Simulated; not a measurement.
# In2Se4Tl2, r2SCAN: a self-consistent calculation at fixed positions

Program: an electronic-structure code (development build), plane waves with its own PAW datasets. The cell is strained, with displaced atoms. It was generated, and needn't be a real material.

## Input

Lengths are in Å, energies in eV and positions fractional. Keys for the starting density, mixing and convergence are left out.

```yaml
crystal:
  lattice:
    - [-4.091032, 4.073438, 3.375956]
    - [4.139338, -4.024491, 3.375199]
    - [4.032903, 3.966361, -3.31819]
  atoms:
    - { symbol: In, position: [0.758014, 0.228777, 0.423162] }
    - { symbol: In, position: [0.304949, 0.801946, 0.511668] }
    - { symbol: Se, position: [0.704419, 0.178957, 0.793129] }
    - { symbol: Se, position: [0.213265, 0.287805, 0.501866] }
    - { symbol: Se, position: [0.258263, 0.791381, 0.149578] }
    - { symbol: Se, position: [0.7887, 0.651589, 0.490436] }
    - { symbol: Tl, position: [0.251681, 0.263177, 0.050556] }
    - { symbol: Tl, position: [0.728185, 0.728315, 0.974149] }
kpoints:
  mp_grid: { grid: [4, 4, 3], shift: [0.5, 0.5, 0.0] }
magnetization:
  spin_polarized: false
scf:
  occupations: { method: fermi_dirac }
  lower_state_search: "off"
hamiltonian:
  pseudopotentials: { kind: paw }
  xc: r2scan
basis:
  ecutwfc: 500
```

## Result

- Free energy: -56056.4691 eV per cell, -7007.0586 eV per atom (its zero depends on the PAW datasets)
- Energy extrapolated to zero smearing: -56056.4684 eV per cell
- Valence electrons: 116
- k-points at the start of the run: 24
- Spin: not polarised

Electrons near each atom are the smooth valence density's integral over a sphere (radii in Å: In 1.40, Se 1.40, Tl 1.40). The spheres may overlap, only waves up to 11 Å⁻¹ are summed, and the values aren't ionic charges.

| Atom | Electrons |
|---|---|
| In 1 | 11.36 |
| In 2 | 11.62 |
| Se 3 | 15.17 |
| Se 4 | 14.90 |
| Se 5 | 15.17 |
| Se 6 | 14.93 |
| Tl 7 | 11.20 |
| Tl 8 | 11.17 |

Long-wave Fourier components of the smooth valence density, as the integral over the cell of the density times exp(-iG·r), in electrons:

| h k l | d, Å | Re | Im |
|---|---|---|---|
| 1 -1 0 | 5.772 | -6.14 | -2.11 |
| 0 0 1 | 5.689 | -16.0 | -4.24 |
| 0 1 0 | 5.241 | 0.74 | -1.84 |
| 1 0 0 | 5.207 | -2.59 | -0.10 |
| 1 0 -1 | 5.168 | 15.9 | 0.31 |
| 0 1 -1 | 5.133 | -5.18 | 3.39 |
| 1 -1 -1 | 4.085 | 8.01 | 2.10 |
| 1 -1 1 | 4.019 | 0.26 | 1.63 |
| 1 1 -1 | 3.375 | 12.7 | 9.57 |
| 1 -2 0 | 3.228 | -37.5 | 8.51 |
| 0 1 1 | 3.217 | 19.2 | 7.75 |
| 2 -1 -1 | 3.212 | -32.8 | 3.84 |
| 2 -1 0 | 3.204 | 17.7 | -4.02 |
| 1 0 1 | 3.192 | -23.5 | -6.42 |

This state isn't known to be the ground state.
